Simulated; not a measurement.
# V2P2, PBE +U: a self-consistent calculation at fixed positions

Program: an electronic-structure code (development build), plane waves with its own PAW datasets. The cell is a known structure type with other elements put in, at an estimated volume. It was generated, and needn't be a real material.

## Input

Lengths are in Å, energies in eV and positions fractional. Keys for the starting density, mixing and convergence are left out.

```yaml
crystal:
  lattice:
    - [2.67900286, 2.67900286, 0.0]
    - [-2.67900286, 2.67900286, 0.0]
    - [0.0, 0.0, 5.35800572]
  atoms:
    - { symbol: V, position: [0.0, 0.0, 0.0], spin: 2.0 }
    - { symbol: V, position: [0.5, 0.5, 0.5], spin: 2.0 }
    - { symbol: P, position: [0.5, 0.0, 0.25] }
    - { symbol: P, position: [0.0, 0.5, 0.75] }
kpoints:
  mp_grid: { grid: [5, 5, 4], shift: [0.5, 0.5, 0.0] }
magnetization:
  spin_polarized: true
scf:
  occupations: { method: fermi_dirac, width: 0.0287 }
hamiltonian:
  pseudopotentials: { kind: paw }
  xc: pbe
  hubbard:
    projectors: all-electron-ortho-atomic
    sites: [{ species: V, l: d, u_eff: 3.29 }]
basis:
  ecutwfc: 420
```

## Result

- Free energy: -7330.9956 eV per cell, -1832.7489 eV per atom (its zero depends on the PAW datasets)
- Energy extrapolated to zero smearing: -7330.9945 eV per cell
- Valence electrons: 36
- k-points at the start of the run: 18
- Spin: collinear
- Total spin moment of the cell: about 4.0 μB

Electrons near each atom are the smooth valence density's integral over a sphere (radii in Å: V 1.40, P 1.39). The spheres may overlap, only waves up to 11 Å⁻¹ are summed, and the values aren't ionic charges. The spin moments are the program's own, from other spheres that don't overlap.

| Atom | Electrons | Spin moment, μB |
|---|---|---|
| V 1 | 12.32 | 1.90 |
| V 2 | 12.32 | 1.90 |
| P 3 | 4.95 | -0.21 |
| P 4 | 4.95 | -0.21 |

Long-wave Fourier components of the smooth valence density, as the integral over the cell of the density times exp(-iG·r), in electrons:

| h k l | d, Å | Re | Im |
|---|---|---|---|
| 0 1 1 | 3.093 | 17.0 | -4.04 |
| 0 1 -1 | 3.093 | 17.0 | 4.04 |
| 1 0 1 | 3.093 | 17.0 | 4.04 |
| 1 0 -1 | 3.093 | 17.0 | -4.04 |
| 0 0 2 | 2.679 | 12.6 | 0.00 |
| 1 1 0 | 2.679 | 12.6 | 0.00 |
| 1 -1 0 | 2.679 | 12.6 | 0.00 |
| 0 2 0 | 1.894 | 11.2 | 0.00 |
| 1 1 2 | 1.894 | 11.2 | 0.00 |
| 1 1 -2 | 1.894 | 11.2 | 0.00 |
| 1 -1 2 | 1.894 | 11.2 | 0.00 |
| 1 -1 -2 | 1.894 | 11.2 | 0.00 |
| 2 0 0 | 1.894 | 11.2 | 0.00 |
| 0 1 3 | 1.615 | 8.56 | -0.37 |

This state isn't known to be the ground state.
